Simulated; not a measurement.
# Tm2Mg2, r2SCAN: a self-consistent calculation at fixed positions

Program: an electronic-structure code (development build), plane waves with its own PAW datasets. The cell matches entry 1523863 of the Crystallography Open Database, at 1.032 times its volume per atom.

## Input

Lengths are in Å, energies in eV and positions fractional. Keys for the starting density, mixing and convergence are left out.

```yaml
crystal:
  lattice:
    - [3.78308981, 0.0, 3.78308981]
    - [0.0, 3.78308981, 0.0]
    - [3.78308981, 0.0, -3.78308981]
  atoms:
    - { symbol: Tm, position: [0.0, 0.5, 0.5], spin: 2.0 }
    - { symbol: Tm, position: [0.5, 0.5, 0.0], spin: 2.0 }
    - { symbol: Mg, position: [0.0, 0.0, 0.0] }
    - { symbol: Mg, position: [0.5, 0.0, 0.5] }
kpoints:
  mp_grid: { grid: [4, 5, 4], shift: [0.0, 0.5, 0.0] }
magnetization:
  spin_polarized: true
scf:
  occupations: { method: cold, width: 0.0107 }
hamiltonian:
  pseudopotentials: { kind: paw }
  xc: r2scan
basis:
  ecutwfc: 500
```

## Result

- Free energy: -29698.8335 eV per cell, -7424.7084 eV per atom (its zero depends on the PAW datasets)
- Energy extrapolated to zero smearing: -29698.8335 eV per cell
- Valence electrons: 66
- k-points at the start of the run: 42 (the crystal's symmetry wasn't imposed)
- Spin: collinear
- Total spin moment of the cell: about 3.2 μB

Electrons near each atom are the smooth valence density's integral over a sphere (radii in Å: Tm 1.40, Mg 1.40). The spheres may overlap, only waves up to 11 Å⁻¹ are summed, and the values aren't ionic charges. The spin moments are the program's own, from other spheres that don't overlap.

| Atom | Electrons | Spin moment, μB |
|---|---|---|
| Tm 1 | 20.72 | 1.56 |
| Tm 2 | 20.72 | 1.56 |
| Mg 3 | 8.94 | 0.01 |
| Mg 4 | 8.94 | 0.01 |

Long-wave Fourier components of the smooth valence density, as its integral over the cell times exp(-iG·r), in electrons:

| h k l | d, Å | Re | Im |
|---|---|---|---|
| 0 1 0 | 3.783 | -19.5 | 0.00 |
| 1 0 1 | 3.783 | -19.5 | 0.00 |
| 1 0 -1 | 3.783 | -19.5 | 0.00 |
| 0 0 2 | 2.675 | 42.6 | 0.00 |
| 1 1 1 | 2.675 | 42.6 | 0.00 |
| 1 1 -1 | 2.675 | 42.6 | 0.00 |
| 1 -1 1 | 2.675 | 42.6 | 0.00 |
| 1 -1 -1 | 2.675 | 42.6 | 0.00 |
| 2 0 0 | 2.675 | 42.6 | 0.00 |
| 0 1 2 | 2.184 | -13.3 | 0.00 |
| 0 1 -2 | 2.184 | -13.3 | 0.00 |
| 2 1 0 | 2.184 | -13.3 | 0.00 |
| 2 -1 0 | 2.184 | -13.3 | 0.00 |
| 2 1 -1 | 2.022 | 0.02 | 0.00 |

A later search on this cell and these settings reached a lower state, so the state above isn't the ground state. An open f shell has many self-consistent states, and a run often ends in a higher one.
